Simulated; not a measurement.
# Rb2Sn2O8H4, PBE: a self-consistent calculation at fixed positions

Program: an electronic-structure code (development build), plane waves with its own PAW datasets. The cell is a known structure type with other elements put in, then strained and with its atoms displaced. It was generated, and needn't be a real material.

## Input

Lengths are in Å, energies in eV and positions fractional. Keys for the starting density, mixing and convergence are left out.

```yaml
crystal:
  lattice:
    - [-3.896786, 3.903263, 3.73926]
    - [3.886839, -3.898976, 3.724087]
    - [4.046641, 4.048831, -3.73469]
  atoms:
    - { symbol: Rb, position: [0.487301, 0.480976, 0.986799] }
    - { symbol: Rb, position: [0.246654, 0.748682, 0.507711] }
    - { symbol: Sn, position: [0.988142, 0.997899, 0.987905] }
    - { symbol: Sn, position: [0.751848, 0.245247, 0.506282] }
    - { symbol: O, position: [0.204694, 0.266508, 0.215874] }
    - { symbol: O, position: [0.72217, 0.952369, 0.944235] }
    - { symbol: O, position: [0.054398, 0.986604, 0.757597] }
    - { symbol: O, position: [0.997094, 0.775101, 0.059735] }
    - { symbol: O, position: [0.522456, 0.239185, 0.561291] }
    - { symbol: O, position: [0.051807, 0.491037, 0.72686] }
    - { symbol: O, position: [0.676361, 0.942058, 0.421679] }
    - { symbol: O, position: [0.742603, 0.292133, 0.270622] }
    - { symbol: H, position: [0.354994, 0.233191, 0.374434] }
    - { symbol: H, position: [0.732256, 0.13058, 0.102691] }
    - { symbol: H, position: [0.864831, 0.970849, 0.601512] }
    - { symbol: H, position: [0.035969, 0.637753, 0.908715] }
kpoints:
  mp_grid: { grid: [4, 4, 3], shift: [0.5, 0.0, 0.5] }
magnetization:
  spin_polarized: false
scf:
  occupations: { method: fermi_dirac }
  lower_state_search: "off"
hamiltonian:
  pseudopotentials: { kind: paw }
  xc: pbe
basis:
  ecutwfc: 420
```

## Result

- Free energy: -23169.9803 eV per cell, -1448.1238 eV per atom (its zero depends on the PAW datasets)
- Energy extrapolated to zero smearing: -23169.7742 eV per cell
- Valence electrons: 98
- k-points at the start of the run: 24
- Spin: not polarised

Electrons near each atom are the smooth valence density's integral over a sphere (radii in Å: Rb 1.40, Sn 1.40, O 0.95, H 0.66). The spheres may overlap, only waves up to 11 Å⁻¹ are summed, and the values aren't ionic charges.

| Atom | Electrons |
|---|---|
| Rb 1 | 7.46 |
| Rb 2 | 7.47 |
| Sn 3 | 15.85 |
| Sn 4 | 15.07 |
| O 5 | 5.90 |
| O 6 | 6.01 |
| O 7 | 5.80 |
| O 8 | 5.83 |
| O 9 | 5.87 |
| O 10 | 5.75 |
| O 11 | 5.79 |
| O 12 | 5.85 |
| H 13 | 0.58 |
| H 14 | 0.69 |
| H 15 | 0.63 |
| H 16 | 0.62 |

Long-wave Fourier components of the smooth valence density, as its integral over the cell times exp(-iG·r), in electrons:

| h k l | d, Å | Re | Im |
|---|---|---|---|
| 0 0 1 | 5.722 | 0.30 | 1.51 |
| 1 -1 0 | 5.510 | -0.39 | 1.05 |
| 1 0 0 | 5.444 | 13.9 | 13.2 |
| 1 0 -1 | 5.442 | 12.3 | -12.6 |
| 0 1 -1 | 5.437 | 13.1 | 12.6 |
| 0 1 0 | 5.427 | 15.4 | -12.9 |
| 1 -1 1 | 3.974 | 35.7 | 0.95 |
| 1 -1 -1 | 3.965 | 33.4 | 0.07 |
| 1 1 -1 | 3.732 | 2.96 | -0.18 |
| 0 1 -2 | 3.248 | 16.2 | -0.58 |
| 1 0 1 | 3.248 | 17.1 | 1.44 |
| 1 0 -2 | 3.247 | 0.69 | 16.9 |
| 0 1 1 | 3.242 | -1.25 | 13.4 |
| 2 -1 0 | 3.172 | 0.23 | -14.5 |

This state isn't known to be the ground state.
